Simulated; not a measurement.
# Lu7Te2RhIr, a composed functional: a self-consistent calculation at fixed positions

Program: an electronic-structure code (development build), plane waves with its own PAW datasets. The cell is a crystal's, with a point defect. It was generated, and needn't be a real material.

## Input

Lengths are in Å, energies in eV and positions fractional. Keys for the starting density, mixing and convergence are left out.

```yaml
crystal:
  lattice:
    - [-1.870878, 7.537333, 4.691937]
    - [3.716315, 0.01596, -0.036118]
    - [1.933296, 7.414715, -4.469145]
  atoms:
    - { symbol: Lu, position: [0.99911, 0.955785, 0.99897] }
    - { symbol: Te, position: [0.262176, 0.726675, 0.708895] }
    - { symbol: Lu, position: [0.889475, 0.250373, 0.37928] }
    - { symbol: Lu, position: [0.645011, 0.24828, 0.09001] }
    - { symbol: Rh, position: [0.711616, 0.934877, 0.829775] }
    - { symbol: Ir, position: [0.178802, 0.889246, 0.297101] }
    - { symbol: Lu, position: [0.342631, 0.623238, 0.03659] }
    - { symbol: Lu, position: [0.973904, 0.673128, 0.68354] }
    - { symbol: Lu, position: [0.285192, 0.330636, 0.452023] }
    - { symbol: Lu, position: [0.559461, 0.455907, 0.711129] }
    - { symbol: Te, position: [0.669292, 0.654189, 0.335814] }
kpoints:
  mp_grid: { grid: [3, 5, 3], shift: [0.5, 0.0, 0.5] }
magnetization:
  spin_polarized: false
scf:
  occupations: { method: gaussian, width: 0.0151 }
  lower_state_search: "off"
hamiltonian:
  pseudopotentials: { kind: paw }
  xc: { exchange: { pbe: 0.24, rpw86: 0.76 }, correlation: vwn5 }
basis:
  ecutwfc: 420
```

## Result

- Free energy: -136821.8406 eV per cell, -12438.3491 eV per atom (its zero depends on the PAW datasets)
- Energy extrapolated to zero smearing: -136821.8405 eV per cell
- Valence electrons: 241
- k-points at the start of the run: 23
- Spin: not polarised

Electrons near each atom are the smooth valence density's integral over a sphere (radii in Å: Lu 1.40, Te 1.40, Rh 1.40, Ir 1.40). The spheres may overlap, only waves up to 11 Å⁻¹ are summed, and the values aren't ionic charges.

| Atom | Electrons |
|---|---|
| Lu 1 | 22.89 |
| Te 2 | 14.54 |
| Lu 3 | 22.99 |
| Lu 4 | 23.03 |
| Rh 5 | 16.48 |
| Ir 6 | 16.12 |
| Lu 7 | 23.05 |
| Lu 8 | 23.14 |
| Lu 9 | 23.22 |
| Lu 10 | 23.05 |
| Te 11 | 14.54 |

Long-wave Fourier components of the smooth valence density, as its integral over the cell times exp(-iG·r), in electrons:

| h k l | d, Å | Re | Im |
|---|---|---|---|
| 1 0 0 | 7.892 | 5.18 | 3.02 |
| 0 0 1 | 7.683 | 3.28 | 3.79 |
| 1 0 1 | 7.473 | -18.1 | 7.79 |
| 1 0 -1 | 4.560 | -7.30 | 15.6 |
| 2 0 1 | 4.429 | 17.5 | 15.6 |
| 1 0 2 | 4.318 | -2.55 | -5.28 |
| 2 0 0 | 3.946 | -11.0 | -3.73 |
| 0 0 2 | 3.841 | -0.23 | 2.87 |
| 2 0 2 | 3.737 | -18.7 | 5.36 |
| 0 1 1 | 3.614 | -6.92 | 4.07 |
| 1 -1 0 | 3.598 | 14.0 | -5.35 |
| 1 -1 -1 | 3.465 | -21.1 | 0.52 |
| 0 1 0 | 3.418 | -18.5 | 7.23 |
| 2 -1 0 | 3.147 | -0.47 | -17.3 |

This state isn't known to be the ground state.
